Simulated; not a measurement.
# O7NTaRb3, PBE: a self-consistent calculation at fixed positions

Program: an electronic-structure code (development build), plane waves with its own PAW datasets. The cell is a crystal's, with a point defect. It was generated, and needn't be a real material.

## Input

Lengths are in Å, energies in eV and positions fractional. Keys for the starting density, mixing and convergence are left out.

```yaml
crystal:
  lattice:
    - [-3.575008, 3.594055, 4.110623]
    - [3.602091, -3.59455, 4.134748]
    - [3.598314, 3.617855, -4.111055]
  atoms:
    - { symbol: O, position: [0.311478, 0.335947, 0.248035] }
    - { symbol: "N", position: [0.667282, 0.943626, 0.998624] }
    - { symbol: O, position: [0.052068, 0.072853, 0.728312] }
    - { symbol: O, position: [0.934019, 0.660172, 0.008369] }
    - { symbol: Ta, position: [0.017126, 0.992403, 0.03225] }
    - { symbol: Rb, position: [0.473884, 0.486886, 0.973566] }
    - { symbol: O, position: [0.259709, 0.252204, 0.414164] }
    - { symbol: O, position: [0.715981, 0.137787, 0.992662] }
    - { symbol: O, position: [0.877057, 0.855486, 0.58623] }
    - { symbol: O, position: [0.132652, 0.729981, 0.991399] }
    - { symbol: Rb, position: [0.747159, 0.245775, 0.496425] }
    - { symbol: Rb, position: [0.251408, 0.756362, 0.505766] }
kpoints:
  mp_grid: { grid: [4, 4, 4], shift: [0.5, 0.5, 0.0] }
magnetization:
  spin_polarized: false
scf:
  occupations: { method: cold, width: 0.0311 }
hamiltonian:
  pseudopotentials: { kind: paw }
  xc: pbe
total_charge: -1
basis:
  ecutwfc: 420
```

## Result

- Free energy: -24077.4821 eV per cell, -2006.4568 eV per atom (its zero depends on the PAW datasets)
- Energy extrapolated to zero smearing: -24077.4821 eV per cell
- Valence electrons: 88
- k-points at the start of the run: 32
- Spin: not polarised

Electrons near each atom are the smooth valence density's integral over a sphere (radii in Å: O 0.95, N 1.02, Ta 1.40, Rb 1.40). The spheres may overlap, only waves up to 11 Å⁻¹ are summed, and the values aren't ionic charges.

| Atom | Electrons |
|---|---|
| O 1 | 5.67 |
| N 2 | 5.44 |
| O 3 | 6.00 |
| O 4 | 5.92 |
| Ta 5 | 11.61 |
| Rb 6 | 7.50 |
| O 7 | 5.68 |
| O 8 | 6.01 |
| O 9 | 5.98 |
| O 10 | 5.93 |
| Rb 11 | 7.51 |
| Rb 12 | 7.52 |

Long-wave Fourier components of the smooth valence density, as its integral over the cell times exp(-iG·r), in electrons:

| h k l | d, Å | Re | Im |
|---|---|---|---|
| 0 1 0 | 5.441 | 13.4 | -0.87 |
| 0 1 -1 | 5.429 | 10.8 | 1.88 |
| 1 0 0 | 5.428 | 15.2 | -3.09 |
| 1 0 -1 | 5.406 | 12.5 | 0.74 |
| 0 0 1 | 5.112 | 13.7 | -0.49 |
| 1 -1 0 | 5.079 | 14.0 | -2.02 |
| 1 1 -1 | 4.123 | 0.91 | 1.35 |
| 1 -1 1 | 3.606 | 4.03 | -2.55 |
| 1 -1 -1 | 3.600 | 4.40 | -0.22 |
| 1 1 0 | 3.216 | 14.9 | 17.8 |
| 0 2 -1 | 3.208 | 14.6 | -15.0 |
| 1 1 -2 | 3.202 | 14.0 | 18.9 |
| 2 0 -1 | 3.193 | 15.7 | -18.0 |
| 0 1 1 | 3.013 | -3.50 | 12.6 |

This state isn't known to be the ground state.
